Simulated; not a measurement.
# Ag2S2, a composed functional: a self-consistent calculation at fixed positions

Program: an electronic-structure code (development build), plane waves with its own PAW datasets. The cell is a known structure type with other elements put in, at an estimated volume. It was generated, and needn't be a real material.

## Input

Lengths are in Å, energies in eV and positions fractional. Keys for the starting density, mixing and convergence are left out.

```yaml
crystal:
  lattice:
    - [1.996451, 3.457952, 0.0]
    - [-1.996451, 3.457952, 0.0]
    - [0.0, 0.0, 6.517387]
  atoms:
    - { symbol: Ag, position: [0.33333, 0.33334, 0.0] }
    - { symbol: Ag, position: [0.66666, 0.66667, 0.5] }
    - { symbol: S, position: [0.33333, 0.33334, 0.385] }
    - { symbol: S, position: [0.66666, 0.66667, 0.885] }
kpoints:
  mp_grid: { grid: [5, 5, 3], shift: [0.0, 0.0, 0.5] }
magnetization:
  spin_polarized: false
scf:
  occupations: { method: gaussian, width: 0.206 }
  lower_state_search: "off"
hamiltonian:
  pseudopotentials: { kind: paw }
  xc: { exchange: slater, correlation: pbe }
basis:
  ecutwfc: 420
```

## Result

- Free energy: -16514.6515 eV per cell, -4128.6629 eV per atom (its zero depends on the PAW datasets)
- Energy extrapolated to zero smearing: -16514.6153 eV per cell
- Valence electrons: 50
- k-points at the start of the run: 10
- Spin: not polarised

Electrons near each atom are the smooth valence density's integral over a sphere (radii in Å: Ag 1.40, S 1.32). The spheres may overlap, only waves up to 11 Å⁻¹ are summed, and the values aren't ionic charges.

| Atom | Electrons |
|---|---|
| Ag 1 | 18.14 |
| Ag 2 | 18.14 |
| S 3 | 5.25 |
| S 4 | 5.25 |

Long-wave Fourier components of the smooth valence density, as its integral over the cell times exp(-iG·r), in electrons:

| h k l | d, Å | Re | Im |
|---|---|---|---|
| 1 0 0 | 3.458 | -16.9 | 0.00 |
| 0 1 0 | 3.458 | -16.9 | 0.00 |
| 1 1 0 | 3.458 | -16.9 | 0.00 |
| 0 0 2 | 3.259 | 27.2 | 5.69 |
| 0 1 1 | 3.055 | -2.96 | -18.6 |
| 0 1 -1 | 3.055 | 2.96 | -18.6 |
| 1 0 1 | 3.055 | -2.96 | -18.6 |
| 1 0 -1 | 3.055 | 2.96 | -18.6 |
| 1 1 1 | 3.055 | 2.96 | 18.6 |
| 1 1 -1 | 3.055 | -2.96 | 18.6 |
| 1 0 2 | 2.372 | -10.4 | -1.45 |
| 1 0 -2 | 2.372 | -10.4 | 1.45 |
| 0 1 2 | 2.372 | -10.4 | -1.45 |
| 0 1 -2 | 2.372 | -10.4 | 1.45 |

This state isn't known to be the ground state.
